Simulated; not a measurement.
# Er2Pt2, a composed functional: a self-consistent calculation at fixed positions

Program: an electronic-structure code (development build), plane waves with its own PAW datasets. The cell is a known structure type with other elements put in, at an estimated volume. It was generated, and needn't be a real material.

## Input

Lengths are in Å, energies in eV and positions fractional. Keys for the starting density, mixing and convergence are left out.

```yaml
crystal:
  lattice:
    - [1.719316, 2.977938, 0.0]
    - [-1.719316, 2.977938, 0.0]
    - [0.0, 0.0, 6.690831]
  atoms:
    - { symbol: Er, position: [0.0, 0.0, 0.0] }
    - { symbol: Er, position: [0.0, 0.0, 0.5] }
    - { symbol: Pt, position: [0.3333, 0.3334, 0.25] }
    - { symbol: Pt, position: [0.6666, 0.6667, 0.75] }
kpoints:
  mp_grid: { grid: [6, 6, 3], shift: [0.0, 0.0, 0.5] }
magnetization:
  spin_polarized: false
scf:
  occupations: { method: fermi_dirac }
  lower_state_search: standard
hamiltonian:
  pseudopotentials: { kind: paw }
  xc: { exchange: r2scan, correlation: pbe }
basis:
  ecutwfc: 500
```

## Result

- Free energy: -49259.9556 eV per cell, -12314.9889 eV per atom (its zero depends on the PAW datasets)
- Energy extrapolated to zero smearing: -49259.6254 eV per cell
- Valence electrons: 80
- k-points at the start of the run: 26
- Spin: not polarised

Electrons near each atom are the smooth valence density's integral over a sphere (radii in Å: Er 1.40, Pt 1.40). The spheres may overlap, only waves up to 11 Å⁻¹ are summed, and the values aren't ionic charges.

| Atom | Electrons |
|---|---|
| Er 1 | 20.66 |
| Er 2 | 20.66 |
| Pt 3 | 17.52 |
| Pt 4 | 17.52 |

Long-wave Fourier components of the smooth valence density, as the integral over the cell of the density times exp(-iG·r), in electrons:

| h k l | d, Å | Re | Im |
|---|---|---|---|
| 0 0 2 | 3.345 | 6.96 | 0.00 |
| 0 1 0 | 2.978 | 18.2 | 0.00 |
| 1 0 0 | 2.978 | 18.2 | 0.00 |
| 1 1 0 | 2.978 | 18.2 | 0.00 |
| 0 1 1 | 2.721 | -17.1 | 0.01 |
| 0 1 -1 | 2.721 | 17.1 | -0.01 |
| 1 0 1 | 2.721 | -17.1 | -0.01 |
| 1 0 -1 | 2.721 | 17.1 | 0.01 |
| 1 1 1 | 2.721 | 17.1 | 0.00 |
| 1 1 -1 | 2.721 | -17.1 | 0.00 |
| 0 1 2 | 2.224 | 30.5 | 0.00 |
| 0 1 -2 | 2.224 | 30.5 | 0.00 |
| 1 0 2 | 2.224 | 30.5 | 0.00 |
| 1 0 -2 | 2.224 | 30.5 | 0.00 |

This state isn't known to be the ground state. Spin polarisation was switched off, and a magnetic state may lie much lower.
